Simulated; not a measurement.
# Ti3Se3, a composed functional: a self-consistent calculation at fixed positions

Program: an electronic-structure code (development build), plane waves with its own PAW datasets. The cell is a known structure type with other elements put in, then strained and with its atoms displaced. It was generated, and needn't be a real material.

## Input

Lengths are in Å, energies in eV and positions fractional. Keys for the starting density, mixing and convergence are left out.

```yaml
crystal:
  lattice:
    - [3.548635, -0.049549, 0.130702]
    - [-1.817229, 3.183118, 0.022137]
    - [-1.451316, 1.338263, 9.128223]
  atoms:
    - { symbol: Ti, position: [0.504613, 0.519353, 0.499345] }
    - { symbol: Ti, position: [0.348908, 0.597738, 0.138275] }
    - { symbol: Ti, position: [0.636768, 0.390837, 0.871282] }
    - { symbol: Se, position: [0.991752, 0.973984, 0.995132] }
    - { symbol: Se, position: [0.233579, 0.770052, 0.678789] }
    - { symbol: Se, position: [0.757891, 0.188095, 0.327666] }
kpoints:
  mp_grid: { grid: [4, 4, 1], shift: [0, 0, 0] }
magnetization:
  spin_polarized: false
scf:
  occupations: { method: gaussian, width: 0.0216 }
hamiltonian:
  pseudopotentials: { kind: paw }
  xc:
    exchange: pbe
    correlation: pbe
    exx: { coeff: 0.192, omega: 0.289 }
basis:
  ecutwfc: 420
```

## Result

The hybrid ran on the mesh above. Its free energy and density were then corrected to a 6×6×2 mesh, by adding the change that a PBE run showed between the two meshes.

- Free energy: -23913.4289 eV per cell, -3985.5715 eV per atom (its zero depends on the PAW datasets)
- Valence electrons: 84
- k-points at the start of the run: 10
- Spin: not polarised

Electrons near each atom are the smooth valence density's integral over a sphere (radii in Å: Ti 1.40, Se 1.40). The spheres may overlap, only waves up to 11 Å⁻¹ are summed, and the values aren't ionic charges.

| Atom | Electrons |
|---|---|
| Ti 1 | 10.89 |
| Ti 2 | 11.13 |
| Ti 3 | 11.29 |
| Se 4 | 15.80 |
| Se 5 | 15.27 |
| Se 6 | 15.33 |

Long-wave Fourier components of the smooth valence density, as its integral over the cell times exp(-iG·r), in electrons:

| h k l | d, Å | Re | Im |
|---|---|---|---|
| 0 0 1 | 9.134 | 5.26 | 0.25 |
| 0 0 2 | 4.567 | 4.92 | 1.66 |
| 0 1 1 | 3.113 | -4.58 | -1.18 |
| 0 1 0 | 3.112 | -2.74 | 3.07 |
| 1 -1 -1 | 3.095 | -4.39 | -2.96 |
| 1 -1 0 | 3.075 | -2.22 | 1.64 |
| 1 0 0 | 3.060 | -3.77 | 0.43 |
| 0 0 3 | 3.045 | 13.5 | 0.68 |
| 1 0 -1 | 2.918 | 0.40 | -0.75 |
| 1 0 1 | 2.885 | 21.6 | 0.61 |
| 1 -1 -2 | 2.806 | 20.5 | -3.31 |
| 0 1 2 | 2.804 | 25.7 | 4.06 |
| 0 1 -1 | 2.804 | 18.9 | 1.97 |
| 1 -1 1 | 2.762 | 28.4 | -3.59 |

This state isn't known to be the ground state.
